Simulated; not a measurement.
# In2N2Er6, RPBE +U: a self-consistent calculation at fixed positions

Program: an electronic-structure code (development build), plane waves with its own PAW datasets. The cell is a known structure type with other elements put in, at an estimated volume. It was generated, and needn't be a real material.

## Input

Lengths are in Å, energies in eV and positions fractional. Keys for the starting density, mixing and convergence are left out.

```yaml
crystal:
  lattice:
    - [4.771782, 4.771782, 0.0]
    - [0.0, 4.771782, 4.771782]
    - [4.771782, 0.0, 4.771782]
  atoms:
    - { symbol: In, position: [0.0, 0.0, 0.0] }
    - { symbol: In, position: [0.5, 0.5, 0.5] }
    - { symbol: "N", position: [0.25, 0.25, 0.25] }
    - { symbol: "N", position: [0.75, 0.75, 0.75] }
    - { symbol: Er, position: [0.0, 0.5, 0.5], spin: 3.0 }
    - { symbol: Er, position: [0.5, 0.0, 0.0], spin: 3.0 }
    - { symbol: Er, position: [0.0, 0.5, 0.0], spin: 3.0 }
    - { symbol: Er, position: [0.5, 0.0, 0.5], spin: 3.0 }
    - { symbol: Er, position: [0.0, 0.0, 0.5], spin: 3.0 }
    - { symbol: Er, position: [0.5, 0.5, 0.0], spin: 3.0 }
kpoints:
  mp_grid: { grid: [3, 3, 3], shift: [0.0, 0.0, 0.0] }
magnetization:
  spin_polarized: true
scf:
  occupations: { method: fermi_dirac }
hamiltonian:
  pseudopotentials: { kind: paw }
  xc: rpbe
  hubbard:
    projectors: all-electron-ortho-atomic
    sites: [{ species: Er, l: f, u_eff: 3.53 }]
    double_counting: amf
basis:
  ecutwfc: 420
```

## Result

- Free energy: -84600.9425 eV per cell, -8460.0943 eV per atom (its zero depends on the PAW datasets)
- Energy extrapolated to zero smearing: -84600.7714 eV per cell
- Valence electrons: 168
- k-points at the start of the run: 14 (the crystal's symmetry wasn't imposed)
- Spin: collinear
- Total spin moment of the cell: about 17.5 μB

Electrons near each atom are the smooth valence density's integral over a sphere (radii in Å: In 1.40, N 1.02, Er 1.40). The spheres may overlap, only waves up to 11 Å⁻¹ are summed, and the values aren't ionic charges. The spin moments are the program's own, from other spheres that don't overlap.

| Atom | Electrons | Spin moment, μB |
|---|---|---|
| In 1 | 11.56 | -0.02 |
| In 2 | 11.56 | -0.02 |
| N 3 | 4.89 | -0.02 |
| N 4 | 4.89 | -0.02 |
| Er 5 | 19.94 | 2.86 |
| Er 6 | 19.94 | 2.86 |
| Er 7 | 19.94 | 2.86 |
| Er 8 | 19.94 | 2.86 |
| Er 9 | 19.94 | 2.85 |
| Er 10 | 19.94 | 2.86 |

Long-wave Fourier components of the smooth valence density, as its integral over the cell times exp(-iG·r), in electrons:

| h k l | d, Å | Re | Im |
|---|---|---|---|
| 0 1 1 | 4.772 | -24.3 | 0.00 |
| 1 0 1 | 4.772 | -24.3 | 0.00 |
| 1 1 0 | 4.772 | -24.3 | 0.00 |
| 1 2 1 | 3.374 | -6.56 | 0.00 |
| 1 -1 0 | 3.374 | -6.56 | 0.00 |
| 0 1 -1 | 3.374 | -6.56 | 0.00 |
| 1 0 -1 | 3.374 | -6.56 | 0.00 |
| 1 1 2 | 3.374 | -6.56 | 0.00 |
| 2 1 1 | 3.374 | -6.56 | 0.00 |
| 0 0 2 | 2.755 | 88.7 | 0.00 |
| 0 2 0 | 2.755 | 88.7 | 0.00 |
| 2 0 0 | 2.755 | 88.7 | 0.00 |
| 2 2 2 | 2.755 | 88.7 | 0.00 |
| 0 2 2 | 2.386 | 90.0 | 0.00 |

This state isn't known to be the ground state. An open f shell has many self-consistent states, and a run often ends in a higher one.
